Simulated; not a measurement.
# HB, r2SCAN: a self-consistent calculation at fixed positions

Program: an electronic-structure code (development build), plane waves with its own PAW datasets. The system is an isolated atom, molecule or cluster in a periodic box.

## Input

Lengths are in Å, energies in eV and positions fractional. Keys for the starting density, mixing and convergence are left out.

```yaml
crystal:
  lattice:
    - [12.312094, 0.0, 0.0]
    - [0.0, 10.912197, 0.0]
    - [0.0, 0.0, 11.977063]
  atoms:
    - { symbol: H, position: [0.188807, 0.443026, 0.646391] }
    - { symbol: B, position: [0.229562, 0.505167, 0.759935] }
kpoints:
  mp_grid: { grid: [1, 1, 1], shift: [0.0, 0.0, 0.0] }
magnetization:
  spin_polarized: false
scf:
  occupations: { method: fermi_dirac }
  lower_state_search: "off"
hamiltonian:
  pseudopotentials: { kind: paw }
  xc: r2scan
basis:
  ecutwfc: 500
```

## Result

- Free energy: -166.7508 eV per cell, -83.3754 eV per atom (its zero depends on the PAW datasets)
- Energy extrapolated to zero smearing: -166.7508 eV per cell
- Valence electrons: 4
- k-points at the start of the run: 1
- Spin: not polarised

Electrons near each atom are the smooth valence density's integral over a sphere (radii in Å: H 0.66, B 1.15). The spheres may overlap, only waves up to 11 Å⁻¹ are summed, and the values aren't ionic charges.

| Atom | Electrons |
|---|---|
| H 1 | 0.60 |
| B 2 | 1.94 |

Long-wave Fourier components of the smooth valence density, as its integral over the cell times exp(-iG·r), in electrons:

| h k l | d, Å | Re | Im |
|---|---|---|---|
| 1 0 0 | 12.312 | 0.72 | -3.72 |
| 0 0 1 | 11.977 | -0.38 | 3.53 |
| 0 1 0 | 10.912 | -3.69 | -0.23 |
| 1 0 1 | 8.585 | 3.05 | 0.93 |
| 1 0 -1 | 8.585 | -3.53 | -0.28 |
| 1 1 0 | 8.166 | -0.86 | 3.29 |
| 1 -1 0 | 8.166 | -0.46 | 3.57 |
| 0 1 1 | 8.066 | 0.50 | -2.98 |
| 0 1 -1 | 8.066 | 0.18 | 3.54 |
| 1 1 1 | 6.747 | -2.46 | -0.90 |
| 1 1 -1 | 6.747 | 3.40 | 0.48 |
| 1 -1 1 | 6.747 | -3.19 | -0.80 |
| 1 -1 -1 | 6.747 | 3.11 | 0.04 |
| 2 0 0 | 6.156 | -2.98 | -1.22 |

This state isn't known to be the ground state.
